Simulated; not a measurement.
# Ti2O4, r2SCAN +U: a self-consistent calculation at fixed positions

Program: an electronic-structure code (development build), plane waves with its own PAW datasets. The cell is strained, with displaced atoms. It was generated, and needn't be a real material.

## Input

Lengths are in Å, energies in eV and positions fractional. Keys for the starting density, mixing and convergence are left out.

```yaml
crystal:
  lattice:
    - [-1.80514788, 2.00808052, 4.76938936]
    - [1.90433996, -1.8768349, 4.75664884]
    - [1.81174034, 1.88342736, -4.71722233]
  atoms:
    - { symbol: Ti, position: [0.98298493, 0.0159055, 0.99990226] }
    - { symbol: Ti, position: [0.74940605, 0.25739117, 0.50761238] }
    - { symbol: O, position: [0.1857685, 0.17808081, 0.00175354] }
    - { symbol: O, position: [0.93176935, 0.42599554, 0.49340444] }
    - { symbol: O, position: [0.55530718, 0.07499791, 0.49401058] }
    - { symbol: O, position: [0.82968176, 0.83568453, 0.02683274] }
kpoints:
  mp_grid: { grid: [5, 5, 7], shift: [0.0, 0.0, 0.0] }
magnetization:
  spin_polarized: true
scf:
  occupations: { method: fermi_dirac }
hamiltonian:
  pseudopotentials: { kind: paw }
  xc: r2scan
  hubbard:
    projectors: all-electron-ortho-atomic
    sites: [{ species: Ti, l: d, u: 5.63, j: 0.73 }]
    double_counting: amf
basis:
  ecutwfc: 500
```

## Result

- Free energy: -7289.4863 eV per cell, -1214.9144 eV per atom (its zero depends on the PAW datasets)
- Energy extrapolated to zero smearing: -7289.4863 eV per cell
- Valence electrons: 48
- k-points at the start of the run: 88
- Spin: collinear, with every site's spin moment under 0.01 μB

Electrons near each atom are the smooth valence density's integral over a sphere (radii in Å: Ti 1.40, O 0.95). The spheres may overlap, only waves up to 11 Å⁻¹ are summed, and the values aren't ionic charges.

| Atom | Electrons |
|---|---|
| Ti 1 | 12.81 |
| Ti 2 | 12.67 |
| O 3 | 5.87 |
| O 4 | 5.94 |
| O 5 | 5.88 |
| O 6 | 5.94 |

Long-wave Fourier components of the smooth valence density, as its integral over the cell times exp(-iG·r), in electrons:

| h k l | d, Å | Re | Im |
|---|---|---|---|
| 1 1 -1 | 4.761 | 0.12 | -0.01 |
| 1 0 0 | 3.636 | 12.3 | 12.6 |
| 0 1 -1 | 3.568 | 12.2 | 11.9 |
| 0 1 0 | 3.486 | 12.2 | -13.3 |
| 1 0 -1 | 3.437 | 11.7 | -10.5 |
| 0 0 1 | 2.691 | -0.04 | -0.76 |
| 1 -1 0 | 2.683 | -0.10 | 0.64 |
| 2 1 -1 | 2.493 | -1.86 | 2.50 |
| 1 2 -1 | 2.439 | -1.47 | -1.81 |
| 1 2 -2 | 2.427 | -1.14 | 0.67 |
| 2 1 -2 | 2.389 | -1.76 | -1.02 |
| 2 2 -2 | 2.381 | 9.26 | 0.14 |
| 1 1 0 | 2.377 | 2.40 | 0.01 |
| 2 0 -1 | 2.341 | 1.06 | 1.36 |

This state isn't known to be the ground state.
